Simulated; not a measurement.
# CeC2, PBE: a self-consistent calculation at fixed positions

Program: an electronic-structure code (development build), plane waves with its own PAW datasets. The cell is strained, with displaced atoms. It was generated, and needn't be a real material.

## Input

Lengths are in Å, energies in eV and positions fractional. Keys for the starting density, mixing and convergence are left out.

```yaml
crystal:
  lattice:
    - [-0.000261, 4.009412, -0.000969]
    - [4.002868, -0.000261, 0.000295]
    - [2.001057, 2.005386, -3.347713]
  atoms:
    - { symbol: Ce, position: [0.997178, 0.997402, 0.995182] }
    - { symbol: C, position: [0.412378, 0.414871, 0.18647] }
    - { symbol: C, position: [0.600978, 0.606377, 0.801405] }
kpoints:
  mp_grid: { grid: [5, 5, 5], shift: [0.0, 0.0, 0.5] }
magnetization:
  spin_polarized: false
scf:
  occupations: { method: fermi_dirac }
  lower_state_search: "off"
hamiltonian:
  pseudopotentials: { kind: paw }
  xc: pbe
basis:
  ecutwfc: 420
```

## Result

- Free energy: -7077.6602 eV per cell, -2359.2201 eV per atom (its zero depends on the PAW datasets)
- Energy extrapolated to zero smearing: -7077.5487 eV per cell
- Valence electrons: 20
- k-points at the start of the run: 63
- Spin: not polarised

Electrons near each atom are the smooth valence density's integral over a sphere (radii in Å: Ce 1.40, C 1.06). The spheres may overlap, only waves up to 11 Å⁻¹ are summed, and the values aren't ionic charges.

| Atom | Electrons |
|---|---|
| Ce 1 | 9.21 |
| C 2 | 4.16 |
| C 3 | 4.16 |

Long-wave Fourier components of the smooth valence density, as its integral over the cell times exp(-iG·r), in electrons:

| h k l | d, Å | Re | Im |
|---|---|---|---|
| 1 0 1 | 3.441 | 1.22 | 0.29 |
| 1 0 0 | 3.439 | 1.15 | 0.29 |
| 0 1 0 | 3.436 | 1.18 | 0.39 |
| 0 1 1 | 3.435 | 1.19 | 0.39 |
| 0 0 1 | 3.347 | 6.97 | 0.22 |
| 1 -1 0 | 2.833 | 8.65 | 0.12 |
| 1 1 1 | 2.833 | 8.63 | -0.06 |
| 1 -1 1 | 2.163 | 3.09 | 0.13 |
| 1 1 2 | 2.163 | 3.06 | 0.17 |
| 1 1 0 | 2.162 | 3.15 | -0.04 |
| 1 -1 -1 | 2.162 | 3.14 | -0.07 |
| 2 0 1 | 2.005 | 4.02 | -0.01 |
| 0 2 1 | 2.001 | 3.99 | -0.14 |
| 1 0 2 | 1.950 | 1.89 | 0.13 |

This state isn't known to be the ground state.
